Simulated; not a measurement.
# Pd3B3Mg3, r2SCAN: a self-consistent calculation at fixed positions

Program: an electronic-structure code (development build), plane waves with its own PAW datasets. The cell is a known structure type with other elements put in, then strained and with its atoms displaced. It was generated, and needn't be a real material.

## Input

Lengths are in Å, energies in eV and positions fractional. Keys for the starting density, mixing and convergence are left out.

```yaml
crystal:
  lattice:
    - [6.188827, 0.04493, -0.098424]
    - [-3.055502, 5.439126, 0.04204]
    - [-0.045067, -0.003792, 3.000968]
  atoms:
    - { symbol: Pd, position: [0.005158, 0.002595, 0.007342] }
    - { symbol: Pd, position: [0.325665, 0.656939, 0.487925] }
    - { symbol: Pd, position: [0.667081, 0.335724, 0.500288] }
    - { symbol: B, position: [0.284596, 0.009504, 0.505368] }
    - { symbol: B, position: [0.70907, 0.717618, 0.503274] }
    - { symbol: B, position: [0.004968, 0.283889, 0.50126] }
    - { symbol: Mg, position: [0.607803, 0.999247, 0.013902] }
    - { symbol: Mg, position: [0.379653, 0.37114, 0.99284] }
    - { symbol: Mg, position: [0.001163, 0.617444, 0.005768] }
kpoints:
  mp_grid: { grid: [4, 4, 6], shift: [0.5, 0.0, 0.0] }
magnetization:
  spin_polarized: false
scf:
  occupations: { method: fermi_dirac, width: 0.1179 }
  lower_state_search: "off"
hamiltonian:
  pseudopotentials: { kind: paw }
  xc: r2scan
basis:
  ecutwfc: 500
```

## Result

- Free energy: -27203.4973 eV per cell, -3022.6108 eV per atom (its zero depends on the PAW datasets)
- Energy extrapolated to zero smearing: -27203.4338 eV per cell
- Valence electrons: 93
- k-points at the start of the run: 48
- Spin: not polarised

Electrons near each atom are the smooth valence density's integral over a sphere (radii in Å: Pd 1.40, B 1.15, Mg 1.40). The spheres may overlap, only waves up to 11 Å⁻¹ are summed, and the values aren't ionic charges.

| Atom | Electrons |
|---|---|
| Pd 1 | 17.83 |
| Pd 2 | 17.92 |
| Pd 3 | 17.92 |
| B 4 | 2.72 |
| B 5 | 2.65 |
| B 6 | 2.70 |
| Mg 7 | 9.66 |
| Mg 8 | 9.83 |
| Mg 9 | 9.75 |

Long-wave Fourier components of the smooth valence density, as its integral over the cell times exp(-iG·r), in electrons:

| h k l | d, Å | Re | Im |
|---|---|---|---|
| 0 1 0 | 5.461 | -3.43 | -1.19 |
| 1 0 0 | 5.416 | -2.55 | -1.54 |
| 1 -1 0 | 5.350 | -2.71 | -0.93 |
| 1 1 0 | 3.158 | 23.2 | 13.8 |
| 1 -2 0 | 3.118 | 24.7 | 13.4 |
| 2 -1 0 | 3.093 | 24.4 | -13.3 |
| 0 0 1 | 3.000 | 5.64 | -1.88 |
| 0 2 0 | 2.731 | 7.61 | -0.82 |
| 2 0 0 | 2.708 | 6.81 | -1.34 |
| 2 -2 0 | 2.675 | 7.34 | -0.89 |
| 1 0 -1 | 2.656 | 16.7 | -0.41 |
| 1 -1 -1 | 2.646 | 15.5 | -1.66 |
| 0 1 -1 | 2.632 | 16.9 | 0.50 |
| 0 1 1 | 2.627 | 18.9 | -0.77 |

This state isn't known to be the ground state.
